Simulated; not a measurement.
# MoO6CoSr2, a composed functional: a self-consistent calculation at fixed positions

Program: an electronic-structure code (development build), plane waves with its own PAW datasets. The cell is strained, with displaced atoms. It was generated, and needn't be a real material.

## Input

Lengths are in Å, energies in eV and positions fractional. Keys for the starting density, mixing and convergence are left out.

```yaml
crystal:
  lattice:
    - [-0.251141, 3.911081, 3.78576]
    - [3.787393, -0.196837, 3.731455]
    - [3.846338, 3.915722, -0.255781]
  atoms:
    - { symbol: Mo, position: [0.010489, 0.000183, 0.004464] }
    - { symbol: O, position: [0.754865, 0.221515, 0.215778] }
    - { symbol: O, position: [0.245781, 0.788648, 0.225337] }
    - { symbol: O, position: [0.250435, 0.742764, 0.765012] }
    - { symbol: O, position: [0.789387, 0.23127, 0.696919] }
    - { symbol: O, position: [0.24973, 0.239237, 0.731613] }
    - { symbol: O, position: [0.704225, 0.74128, 0.261059] }
    - { symbol: Co, position: [0.521894, 0.515918, 0.526959] }
    - { symbol: Sr, position: [0.265339, 0.251795, 0.213969] }
    - { symbol: Sr, position: [0.744907, 0.747415, 0.747301] }
kpoints:
  mp_grid: { grid: [4, 4, 4], shift: [0.5, 0.0, 0.0] }
magnetization:
  spin_polarized: false
scf:
  occupations: { method: methfessel_paxton, width: 0.0217 }
  lower_state_search: "off"
hamiltonian:
  pseudopotentials: { kind: paw }
  xc: { exchange: { slater: 0.83, rpw86: 0.17 }, correlation: pbe }
basis:
  ecutwfc: 420
```

## Result

- Free energy: -20064.4574 eV per cell, -2006.4457 eV per atom (its zero depends on the PAW datasets)
- Energy extrapolated to zero smearing: -20064.4572 eV per cell
- Valence electrons: 87
- k-points at the start of the run: 32
- Spin: not polarised

Electrons near each atom are the smooth valence density's integral over a sphere (radii in Å: Mo 1.40, O 0.95, Co 1.39, Sr 1.40). The spheres may overlap, only waves up to 11 Å⁻¹ are summed, and the values aren't ionic charges.

| Atom | Electrons |
|---|---|
| Mo 1 | 14.04 |
| O 2 | 5.74 |
| O 3 | 5.68 |
| O 4 | 5.68 |
| O 5 | 5.63 |
| O 6 | 5.65 |
| O 7 | 5.72 |
| Co 8 | 17.96 |
| Sr 9 | 8.07 |
| Sr 10 | 8.06 |

Long-wave Fourier components of the smooth valence density, as the integral over the cell of the density times exp(-iG·r), in electrons:

| h k l | d, Å | Re | Im |
|---|---|---|---|
| 0 0 1 | 4.678 | -2.89 | 2.28 |
| 1 0 0 | 4.668 | -4.91 | 0.97 |
| 0 1 0 | 4.577 | -1.69 | 1.41 |
| 1 1 1 | 4.284 | -3.31 | 4.88 |
| 1 0 1 | 4.004 | 20.6 | -5.48 |
| 0 1 1 | 3.929 | 20.8 | -4.56 |
| 1 1 0 | 3.873 | 21.0 | -6.40 |
| 1 -1 0 | 2.879 | 19.9 | 0.99 |
| 1 0 -1 | 2.877 | 19.0 | -4.53 |
| 0 1 -1 | 2.862 | 19.7 | 2.76 |
| 1 1 2 | 2.735 | 17.3 | -7.77 |
| 2 1 1 | 2.712 | 16.9 | -8.29 |
| 1 2 1 | 2.653 | 16.9 | -9.96 |
| 1 -1 1 | 2.456 | -6.47 | 1.48 |

This state isn't known to be the ground state. Spin polarisation was switched off, and a magnetic state may lie much lower.
